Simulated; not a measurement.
# NiAgO2, PBE: a self-consistent calculation at fixed positions

Program: an electronic-structure code (development build), plane waves with its own PAW datasets. The cell is strained, with displaced atoms. It was generated, and needn't be a real material.

## Input

Lengths are in Å, energies in eV and positions fractional. Keys for the starting density, mixing and convergence are left out.

```yaml
crystal:
  lattice:
    - [2.839249, -0.044409, -0.034548]
    - [-1.458084, 2.531801, 0.019658]
    - [-0.046341, -1.667326, 6.083789]
  atoms:
    - { symbol: Ni, position: [0.504864, 0.959786, 0.489496] }
    - { symbol: Ag, position: [0.005906, 0.922902, 0.97538] }
    - { symbol: O, position: [0.137149, 0.293227, 0.390398] }
    - { symbol: O, position: [0.938034, 0.755843, 0.634831] }
kpoints:
  mp_grid: { grid: [7, 7, 3], shift: [0.5, 0.5, 0.0] }
magnetization:
  spin_polarized: false
scf:
  occupations: { method: gaussian, width: 0.0369 }
  lower_state_search: "off"
hamiltonian:
  pseudopotentials: { kind: paw }
  xc: pbe
basis:
  ecutwfc: 420
```

## Result

- Free energy: -14560.3287 eV per cell, -3640.0822 eV per atom (its zero depends on the PAW datasets)
- Energy extrapolated to zero smearing: -14560.3272 eV per cell
- Valence electrons: 49
- k-points at the start of the run: 74
- Spin: not polarised

Electrons near each atom are the smooth valence density's integral over a sphere (radii in Å: Ni 1.38, Ag 1.40, O 0.95). The spheres may overlap, only waves up to 11 Å⁻¹ are summed, and the values aren't ionic charges.

| Atom | Electrons |
|---|---|
| Ni 1 | 20.10 |
| Ag 2 | 18.09 |
| O 3 | 5.89 |
| O 4 | 5.75 |

Long-wave Fourier components of the smooth valence density, as its integral over the cell times exp(-iG·r), in electrons:

| h k l | d, Å | Re | Im |
|---|---|---|---|
| 0 0 1 | 6.084 | -7.69 | 2.15 |
| 0 0 2 | 3.042 | 25.8 | 5.62 |
| 1 -1 0 | 2.487 | 1.35 | -2.24 |
| 0 1 -1 | 2.485 | 4.10 | 0.79 |
| 0 1 0 | 2.420 | 20.0 | 7.95 |
| 1 0 0 | 2.410 | 4.32 | -1.45 |
| 1 -1 1 | 2.401 | 23.2 | -6.61 |
| 1 0 -1 | 2.367 | 20.6 | -2.88 |
| 1 -1 -1 | 2.215 | 11.5 | -9.82 |
| 0 1 -2 | 2.197 | 13.7 | 2.99 |
| 1 0 1 | 2.133 | 13.9 | 3.46 |
| 0 1 1 | 2.069 | -6.89 | 2.78 |
| 1 0 -2 | 2.046 | -5.85 | -0.95 |
| 1 -1 2 | 2.044 | -7.18 | 1.04 |

This state isn't known to be the ground state.
